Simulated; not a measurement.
# Sc2Ni3RhSi4, r2SCAN: a self-consistent calculation at fixed positions

Program: an electronic-structure code (development build), plane waves with its own PAW datasets. The cell is a crystal's, with a point defect. It was generated, and needn't be a real material.

## Input

Lengths are in Å, energies in eV and positions fractional. Keys for the starting density, mixing and convergence are left out.

```yaml
crystal:
  lattice:
    - [-1.92155, 1.901172, 4.873042]
    - [3.897868, -0.014548, 0.027143]
    - [-0.029095, 7.593651, -0.007071]
  atoms:
    - { symbol: Sc, position: [0.994201, 0.994549, 0.998268] }
    - { symbol: Sc, position: [0.989516, 0.980161, 0.509818] }
    - { symbol: Ni, position: [0.473672, 0.217877, 0.61235] }
    - { symbol: Ni, position: [0.494249, 0.249331, 0.141734] }
    - { symbol: Rh, position: [0.525742, 0.760472, 0.850688] }
    - { symbol: Ni, position: [0.511616, 0.799744, 0.381471] }
    - { symbol: Si, position: [0.737742, 0.369273, 0.316386] }
    - { symbol: Si, position: [0.751126, 0.392765, 0.809356] }
    - { symbol: Si, position: [0.232693, 0.637513, 0.19909] }
    - { symbol: Si, position: [0.238637, 0.646535, 0.687707] }
kpoints:
  mp_grid: { grid: [4, 5, 3], shift: [0.0, 0.0, 0.0] }
magnetization:
  spin_polarized: false
scf:
  occupations: { method: fermi_dirac, width: 0.0706 }
  lower_state_search: "off"
hamiltonian:
  pseudopotentials: { kind: paw }
  xc: r2scan
basis:
  ecutwfc: 500
```

## Result

- Free energy: -30796.1381 eV per cell, -3079.6138 eV per atom (its zero depends on the PAW datasets)
- Energy extrapolated to zero smearing: -30796.0794 eV per cell
- Valence electrons: 109
- k-points at the start of the run: 31
- Spin: not polarised

Electrons near each atom are the smooth valence density's integral over a sphere (radii in Å: Sc 1.40, Ni 1.38, Rh 1.40, Si 1.40). The spheres may overlap, only waves up to 11 Å⁻¹ are summed, and the values aren't ionic charges.

| Atom | Electrons |
|---|---|
| Sc 1 | 9.41 |
| Sc 2 | 9.49 |
| Ni 3 | 18.24 |
| Ni 4 | 18.06 |
| Rh 5 | 16.78 |
| Ni 6 | 18.22 |
| Si 7 | 4.13 |
| Si 8 | 4.09 |
| Si 9 | 3.63 |
| Si 10 | 4.11 |

Long-wave Fourier components of the smooth valence density, as its integral over the cell times exp(-iG·r), in electrons:

| h k l | d, Å | Re | Im |
|---|---|---|---|
| 0 0 1 | 7.083 | -5.93 | -0.51 |
| 1 0 1 | 4.941 | 5.71 | 4.50 |
| 1 0 0 | 4.888 | -44.5 | 1.14 |
| 0 1 0 | 3.638 | 18.3 | -1.37 |
| 1 -1 0 | 3.603 | 7.05 | -4.07 |
| 0 0 2 | 3.541 | 6.25 | -3.17 |
| 1 0 2 | 3.537 | 7.04 | 1.71 |
| 1 0 -1 | 3.479 | 5.34 | -1.17 |
| 1 -1 1 | 3.417 | 2.34 | 2.12 |
| 0 1 1 | 3.411 | -7.48 | -2.18 |
| 0 1 -1 | 3.086 | -2.63 | -2.02 |
| 1 -1 -1 | 3.039 | 5.19 | -4.16 |
| 1 -1 2 | 2.730 | -33.7 | -3.99 |
| 0 1 2 | 2.709 | -31.9 | 0.67 |

This state isn't known to be the ground state.
